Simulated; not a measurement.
# LuZn4Mg2, PBE: a self-consistent calculation at fixed positions

Program: an electronic-structure code (development build), plane waves with its own PAW datasets. The cell is a crystal's, with a point defect. It was generated, and needn't be a real material.

## Input

Lengths are in Å, energies in eV and positions fractional. Keys for the starting density, mixing and convergence are left out.

```yaml
crystal:
  lattice:
    - [-3.472203, 0.006217, 3.480734]
    - [3.479848, -0.01193, 3.488379]
    - [-0.018147, 7.004969, -0.005714]
  atoms:
    - { symbol: Lu, position: [0.001349, 0.027385, 0.00615] }
    - { symbol: Zn, position: [0.996201, 0.507403, 0.253023] }
    - { symbol: Zn, position: [0.493641, 0.020798, 0.746591] }
    - { symbol: Zn, position: [0.00832, 0.505641, 0.757182] }
    - { symbol: Zn, position: [0.501912, 0.993149, 0.249938] }
    - { symbol: Mg, position: [0.006446, 0.033334, 0.493842] }
    - { symbol: Mg, position: [0.491854, 0.532618, 0.995987] }
kpoints:
  mp_grid: { grid: [4, 4, 3], shift: [0.0, 0.0, 0.5] }
magnetization:
  spin_polarized: false
scf:
  occupations: { method: fermi_dirac }
  lower_state_search: "off"
hamiltonian:
  pseudopotentials: { kind: paw }
  xc: pbe
basis:
  ecutwfc: 420
```

## Result

- Free energy: -31855.9642 eV per cell, -4550.8520 eV per atom (its zero depends on the PAW datasets)
- Energy extrapolated to zero smearing: -31855.8935 eV per cell
- Valence electrons: 93
- k-points at the start of the run: 26
- Spin: not polarised

Electrons near each atom are the smooth valence density's integral over a sphere (radii in Å: Lu 1.40, Zn 1.40, Mg 1.40). The spheres may overlap, only waves up to 11 Å⁻¹ are summed, and the values aren't ionic charges.

| Atom | Electrons |
|---|---|
| Lu 1 | 22.78 |
| Zn 2 | 11.02 |
| Zn 3 | 11.00 |
| Zn 4 | 11.02 |
| Zn 5 | 11.03 |
| Mg 6 | 8.78 |
| Mg 7 | 8.81 |

Long-wave Fourier components of the smooth valence density, as its integral over the cell times exp(-iG·r), in electrons:

| h k l | d, Å | Re | Im |
|---|---|---|---|
| 0 0 1 | 7.005 | 23.0 | -1.03 |
| 0 1 0 | 4.927 | 20.8 | -3.74 |
| 1 0 0 | 4.916 | 21.2 | -1.54 |
| 0 1 -1 | 4.039 | 1.94 | 1.26 |
| 1 0 1 | 4.029 | 5.59 | -1.57 |
| 0 1 1 | 4.021 | 5.02 | -1.40 |
| 1 0 -1 | 4.019 | 3.13 | 1.01 |
| 0 0 2 | 3.502 | -2.83 | 0.30 |
| 1 1 0 | 3.485 | -3.27 | -4.85 |
| 1 -1 0 | 3.476 | -3.15 | 4.70 |
| 1 1 -1 | 3.122 | 18.9 | -1.75 |
| 1 -1 1 | 3.120 | 18.2 | 2.84 |
| 1 1 1 | 3.118 | 15.4 | -3.13 |
| 1 -1 -1 | 3.107 | 15.6 | 4.17 |

This state isn't known to be the ground state.
